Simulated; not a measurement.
# IrF6Ba, PBE: a self-consistent calculation at fixed positions

Program: an electronic-structure code (development build), plane waves with its own PAW datasets. The cell is disordered. It was generated, and needn't be a real material.

## Input

Lengths are in Å, energies in eV and positions fractional. Keys for the starting density, mixing and convergence are left out.

```yaml
crystal:
  lattice:
    - [5.191289, 0.519889, 0.106857]
    - [0.403952, 5.466225, 0.918318]
    - [-0.445457, 0.598167, 4.593683]
  atoms:
    - { symbol: Ir, position: [0.556248, 0.842248, 0.125752] }
    - { symbol: F, position: [0.156411, 0.645688, 0.805032] }
    - { symbol: F, position: [0.744813, 0.730362, 0.652282] }
    - { symbol: F, position: [0.904164, 0.541496, 0.029757] }
    - { symbol: F, position: [0.442502, 0.612665, 0.60822] }
    - { symbol: F, position: [0.335397, 0.41727, 0.155751] }
    - { symbol: F, position: [0.992093, 0.775863, 0.388188] }
    - { symbol: Ba, position: [0.985299, 0.203805, 0.647798] }
kpoints:
  mp_grid: { grid: [4, 4, 4], shift: [0.0, 0.0, 0.5] }
magnetization:
  spin_polarized: false
scf:
  occupations: { method: fermi_dirac }
  lower_state_search: "off"
hamiltonian:
  pseudopotentials: { kind: paw }
  xc: pbe
basis:
  ecutwfc: 420
```

## Result

- Free energy: -22719.5628 eV per cell, -2839.9454 eV per atom (its zero depends on the PAW datasets)
- Energy extrapolated to zero smearing: -22719.3806 eV per cell
- Valence electrons: 69
- k-points at the start of the run: 32
- Spin: not polarised

Electrons near each atom are the smooth valence density's integral over a sphere (radii in Å: Ir 1.40, F 0.96, Ba 1.40). The spheres may overlap, only waves up to 11 Å⁻¹ are summed, and the values aren't ionic charges.

| Atom | Electrons |
|---|---|
| Ir 1 | 15.24 |
| F 2 | 6.54 |
| F 3 | 6.60 |
| F 4 | 6.61 |
| F 5 | 6.55 |
| F 6 | 6.55 |
| F 7 | 6.58 |
| Ba 8 | 7.25 |

Long-wave Fourier components of the smooth valence density, as its integral over the cell times exp(-iG·r), in electrons:

| h k l | d, Å | Re | Im |
|---|---|---|---|
| 0 1 0 | 5.224 | -11.1 | 25.9 |
| 1 0 0 | 5.103 | -0.82 | 2.54 |
| 0 0 1 | 4.433 | 4.29 | -0.38 |
| 1 1 0 | 4.080 | -11.3 | 0.81 |
| 0 1 1 | 4.024 | -1.81 | -5.16 |
| 1 0 -1 | 3.561 | -6.32 | -8.96 |
| 1 -1 0 | 3.333 | 3.67 | 12.2 |
| 1 1 1 | 3.235 | -9.40 | 6.69 |
| 1 0 1 | 3.167 | -5.30 | 6.63 |
| 1 -1 -1 | 3.090 | -10.0 | 3.83 |
| 0 1 -1 | 2.971 | -2.06 | 3.83 |
| 1 1 -1 | 2.814 | -14.5 | -8.64 |
| 0 2 1 | 2.618 | 29.3 | 4.29 |
| 0 2 0 | 2.612 | -8.58 | -0.79 |

This state isn't known to be the ground state.
